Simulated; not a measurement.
# O4Sr4Fe4, a composed functional: a self-consistent calculation at fixed positions

Program: an electronic-structure code (development build), plane waves with its own PAW datasets. The cell is a known structure type with other elements put in, at an estimated volume. It was generated, and needn't be a real material.

## Input

Lengths are in Å, energies in eV and positions fractional. Keys for the starting density, mixing and convergence are left out.

```yaml
crystal:
  lattice:
    - [0.0, 0.0, 4.96974713]
    - [4.71891692, -4.71891692, 2.48487306]
    - [4.71891692, 4.71891692, -2.48487306]
  atoms:
    - { symbol: O, position: [0.0, 0.2917, 0.2917] }
    - { symbol: O, position: [0.2917, 0.7083, 0.2917] }
    - { symbol: O, position: [0.0, 0.7083, 0.7083] }
    - { symbol: O, position: [0.7083, 0.2917, 0.7083] }
    - { symbol: Sr, position: [0.1736, 0.3264, 0.6736] }
    - { symbol: Sr, position: [0.5, 0.3264, 0.3264] }
    - { symbol: Sr, position: [0.8264, 0.6736, 0.3264] }
    - { symbol: Sr, position: [0.5, 0.6736, 0.6736] }
    - { symbol: Fe, position: [0.1483, 0.0, 0.2966] }
    - { symbol: Fe, position: [0.1483, 0.7034, 0.0] }
    - { symbol: Fe, position: [0.8517, 0.0, 0.7034] }
    - { symbol: Fe, position: [0.8517, 0.2966, 0.0] }
kpoints:
  mp_grid: { grid: [4, 3, 3], shift: [0.5, 0.5, 0.5] }
magnetization:
  spin_polarized: false
scf:
  occupations: { method: fermi_dirac, width: 0.1499 }
  lower_state_search: "off"
hamiltonian:
  pseudopotentials: { kind: paw }
  xc: { exchange: { rpw86: 0.77, b88: 0.23 }, correlation: pbe }
basis:
  ecutwfc: 420
```

## Result

- Free energy: -34600.6625 eV per cell, -2883.3885 eV per atom (its zero depends on the PAW datasets)
- Energy extrapolated to zero smearing: -34599.9459 eV per cell
- Valence electrons: 128
- k-points at the start of the run: 12
- Spin: not polarised

Electrons near each atom are the smooth valence density's integral over a sphere (radii in Å: O 0.95, Sr 1.40, Fe 1.40). The spheres may overlap, only waves up to 11 Å⁻¹ are summed, and the values aren't ionic charges.

| Atom | Electrons |
|---|---|
| O 1 | 5.71 |
| O 2 | 5.71 |
| O 3 | 5.71 |
| O 4 | 5.71 |
| Sr 5 | 8.18 |
| Sr 6 | 8.18 |
| Sr 7 | 8.18 |
| Sr 8 | 8.18 |
| Fe 9 | 15.69 |
| Fe 10 | 15.69 |
| Fe 11 | 15.69 |
| Fe 12 | 15.69 |

Long-wave Fourier components of the smooth valence density, as its integral over the cell times exp(-iG·r), in electrons:

| h k l | d, Å | Re | Im |
|---|---|---|---|
| 0 0 1 | 6.674 | 0.13 | 0.00 |
| 0 1 0 | 6.674 | 0.13 | 0.00 |
| 0 1 1 | 4.719 | -8.75 | 0.00 |
| 0 1 -1 | 4.719 | -8.75 | 0.00 |
| 1 0 0 | 4.397 | 32.9 | 0.00 |
| 1 0 -1 | 4.397 | 32.9 | 0.00 |
| 1 1 0 | 4.397 | 32.9 | 0.00 |
| 1 1 -1 | 4.397 | 32.9 | 0.00 |
| 0 0 2 | 3.337 | -24.0 | 0.00 |
| 0 2 0 | 3.337 | -24.0 | 0.00 |
| 1 0 -2 | 3.217 | -8.20 | 0.00 |
| 1 1 -2 | 3.217 | -8.20 | 0.00 |
| 1 0 1 | 3.217 | -8.20 | 0.00 |
| 1 2 0 | 3.217 | -8.20 | 0.00 |

This state isn't known to be the ground state.
